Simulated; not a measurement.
# CsS, a composed functional: a self-consistent calculation at fixed positions

Program: an electronic-structure code (development build), plane waves with its own PAW datasets. The cell is a known structure type with other elements put in, then strained and with its atoms displaced. It was generated, and needn't be a real material.

## Input

Lengths are in Å, energies in eV and positions fractional. Keys for the starting density, mixing and convergence are left out.

```yaml
crystal:
  lattice:
    - [-0.000601, 3.601012, 3.600952]
    - [3.566568, 0.018487, 3.581863]
    - [3.563587, 3.578942, 0.021469]
  atoms:
    - { symbol: Cs, position: [0.98145, 0.006911, 0.998099] }
    - { symbol: S, position: [0.479033, 0.497684, 0.50199] }
kpoints:
  mp_grid: { grid: [4, 5, 5], shift: [0.0, 0.0, 0.0] }
magnetization:
  spin_polarized: false
scf:
  occupations: { method: fermi_dirac, width: 0.1461 }
  lower_state_search: "off"
hamiltonian:
  pseudopotentials: { kind: paw }
  xc: { exchange: r2scan, correlation: pbesol }
basis:
  ecutwfc: 500
```

## Result

- Free energy: -6605.5523 eV per cell, -3302.7761 eV per atom (its zero depends on the PAW datasets)
- Energy extrapolated to zero smearing: -6605.3827 eV per cell
- Valence electrons: 15
- k-points at the start of the run: 51
- Spin: not polarised

Electrons near each atom are the smooth valence density's integral over a sphere (radii in Å: Cs 1.40, S 1.32). The spheres may overlap, only waves up to 11 Å⁻¹ are summed, and the values aren't ionic charges.

| Atom | Electrons |
|---|---|
| Cs 1 | 6.69 |
| S 2 | 5.04 |

Long-wave Fourier components of the smooth valence density, as its integral over the cell times exp(-iG·r), in electrons:

| h k l | d, Å | Re | Im |
|---|---|---|---|
| 1 0 0 | 4.145 | 0.84 | 0.04 |
| 1 1 1 | 4.144 | 0.86 | -0.12 |
| 0 1 0 | 4.115 | 0.83 | -0.27 |
| 0 0 1 | 4.111 | 0.83 | 0.11 |
| 1 0 1 | 3.581 | 7.43 | 0.93 |
| 1 1 0 | 3.580 | 7.44 | 0.80 |
| 0 1 1 | 3.565 | 7.44 | -0.12 |
| 2 1 1 | 2.546 | 3.64 | 0.86 |
| 1 -1 0 | 2.528 | 3.63 | 0.51 |
| 1 2 1 | 2.527 | 3.64 | 0.34 |
| 1 0 -1 | 2.526 | 3.62 | 0.45 |
| 1 1 2 | 2.525 | 3.63 | 0.40 |
| 0 1 -1 | 2.518 | 3.62 | -0.06 |
| 2 0 1 | 2.166 | -0.02 | -0.01 |

This state isn't known to be the ground state.
